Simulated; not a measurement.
# Te4CdAl2, a composed functional: a self-consistent calculation at fixed positions

Program: an electronic-structure code (development build), plane waves with its own PAW datasets. The cell is strained, with displaced atoms. It was generated, and needn't be a real material.

## Input

Lengths are in Å, energies in eV and positions fractional. Keys for the starting density, mixing and convergence are left out.

```yaml
crystal:
  lattice:
    - [-0.016937, 6.122721, 0.017803]
    - [6.170153, -0.016937, 0.052521]
    - [3.023265, 3.03481, -6.231724]
  atoms:
    - { symbol: Te, position: [0.377816, 0.375256, 0.741852] }
    - { symbol: Te, position: [0.618879, 0.119012, 0.25089] }
    - { symbol: Te, position: [0.872521, 0.878802, 0.742819] }
    - { symbol: Te, position: [0.134564, 0.635421, 0.237118] }
    - { symbol: Cd, position: [0.00333, 0.002514, 0.004289] }
    - { symbol: Al, position: [0.749022, 0.242032, 0.50486] }
    - { symbol: Al, position: [0.515808, 0.496347, 0.004198] }
kpoints:
  mp_grid: { grid: [2, 2, 2], shift: [0, 0, 0] }
magnetization:
  spin_polarized: false
scf:
  occupations: { method: fermi_dirac }
hamiltonian:
  pseudopotentials: { kind: paw }
  xc: { preset: r2scan0, exx: 0.152 }
basis:
  ecutwfc: 500
```

## Result

The hybrid ran on the mesh above. Its free energy and density were then corrected to a 3×3×3 mesh, by adding the change that an r2SCAN run showed between the two meshes.

- Free energy: -37331.5982 eV per cell, -5333.0855 eV per atom (its zero depends on the PAW datasets)
- Valence electrons: 90
- k-points at the start of the run: 8
- Spin: not polarised

Electrons near each atom are the smooth valence density's integral over a sphere (radii in Å: Te 1.40, Cd 1.40, Al 1.40). The spheres may overlap, only waves up to 11 Å⁻¹ are summed, and the values aren't ionic charges.

| Atom | Electrons |
|---|---|
| Te 1 | 14.20 |
| Te 2 | 14.22 |
| Te 3 | 14.23 |
| Te 4 | 14.20 |
| Cd 5 | 18.90 |
| Al 6 | 1.93 |
| Al 7 | 1.92 |

Long-wave Fourier components of the smooth valence density, as the integral over the cell of the density times exp(-iG·r), in electrons:

| h k l | d, Å | Re | Im |
|---|---|---|---|
| 0 0 1 | 6.266 | 17.6 | -0.44 |
| 0 1 0 | 5.573 | 17.0 | -1.21 |
| 1 0 0 | 5.514 | 14.5 | 0.81 |
| 0 1 1 | 5.498 | 16.1 | 1.04 |
| 1 0 1 | 5.489 | 15.3 | -2.44 |
| 1 -1 0 | 4.358 | 16.1 | 0.02 |
| 1 1 1 | 4.334 | 16.0 | -1.71 |
| 1 1 0 | 3.591 | 17.4 | 42.8 |
| 1 -1 1 | 3.591 | 14.4 | 42.6 |
| 1 -1 -1 | 3.565 | 14.9 | -42.8 |
| 1 1 2 | 3.538 | 19.2 | -44.2 |
| 0 1 -1 | 3.487 | 12.5 | 2.06 |
| 1 0 -1 | 3.460 | 15.6 | -1.58 |
| 1 0 2 | 3.441 | 13.6 | -1.17 |

This state isn't known to be the ground state.
